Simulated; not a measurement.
# Cr4Se6, r2SCAN: a self-consistent calculation at fixed positions

Program: an electronic-structure code (development build), plane waves with its own PAW datasets. The cell is disordered. It was generated, and needn't be a real material.

## Input

Lengths are in Å, energies in eV and positions fractional. Keys for the starting density, mixing and convergence are left out.

```yaml
crystal:
  lattice:
    - [5.773929, 0.156038, -0.470171]
    - [-0.910736, 7.007624, 0.184377]
    - [0.058122, 0.31188, 5.184333]
  atoms:
    - { symbol: Cr, position: [0.638722, 0.974019, 0.493271] }
    - { symbol: Cr, position: [0.935382, 0.338575, 0.447101] }
    - { symbol: Cr, position: [0.18011, 0.016237, 0.680941] }
    - { symbol: Se, position: [0.122542, 0.635125, 0.892292] }
    - { symbol: Se, position: [0.402154, 0.384551, 0.752848] }
    - { symbol: Se, position: [0.962363, 0.737468, 0.360701] }
    - { symbol: Se, position: [0.392537, 0.636585, 0.335697] }
    - { symbol: Se, position: [0.385763, 0.266076, 0.257695] }
    - { symbol: Se, position: [0.672634, 0.682966, 0.938482] }
    - { symbol: Cr, position: [0.746547, 0.15719, 0.978322] }
kpoints:
  mp_grid: { grid: [3, 3, 4], shift: [0.0, 0.5, 0.5] }
magnetization:
  spin_polarized: false
scf:
  occupations: { method: fermi_dirac }
  lower_state_search: "off"
hamiltonian:
  pseudopotentials: { kind: paw }
  xc: r2scan
basis:
  ecutwfc: 500
```

## Result

- Free energy: -46384.8107 eV per cell, -4638.4811 eV per atom (its zero depends on the PAW datasets)
- Energy extrapolated to zero smearing: -46384.5095 eV per cell
- Valence electrons: 152
- k-points at the start of the run: 18
- Spin: not polarised

Electrons near each atom are the smooth valence density's integral over a sphere (radii in Å: Cr 1.40, Se 1.40). The spheres may overlap, only waves up to 11 Å⁻¹ are summed, and the values aren't ionic charges.

| Atom | Electrons |
|---|---|
| Cr 1 | 12.84 |
| Cr 2 | 12.76 |
| Cr 3 | 12.75 |
| Se 4 | 14.92 |
| Se 5 | 14.99 |
| Se 6 | 14.94 |
| Se 7 | 14.98 |
| Se 8 | 14.94 |
| Se 9 | 14.89 |
| Cr 10 | 12.73 |

Long-wave Fourier components of the smooth valence density, as the integral over the cell of the density times exp(-iG·r), in electrons:

| h k l | d, Å | Re | Im |
|---|---|---|---|
| 0 1 0 | 7.010 | -13.2 | 5.07 |
| 1 0 0 | 5.753 | -7.60 | -4.85 |
| 0 0 1 | 5.166 | -9.28 | -0.50 |
| 1 -1 0 | 4.679 | 6.41 | 2.25 |
| 0 1 1 | 4.322 | -8.08 | 8.85 |
| 1 1 0 | 4.247 | -0.38 | 27.8 |
| 0 1 -1 | 4.013 | -13.3 | -0.52 |
| 1 0 -1 | 3.964 | -10.5 | 5.46 |
| 1 0 1 | 3.734 | -0.64 | 10.9 |
| 1 -1 -1 | 3.656 | -1.70 | -8.58 |
| 0 2 0 | 3.505 | -22.0 | -19.3 |
| 1 -1 1 | 3.307 | 6.31 | 1.34 |
| 1 1 1 | 3.285 | 11.9 | 11.4 |
| 1 1 -1 | 3.276 | 0.40 | 1.89 |

This state isn't known to be the ground state. Spin polarisation was switched off, and a magnetic state may lie much lower.
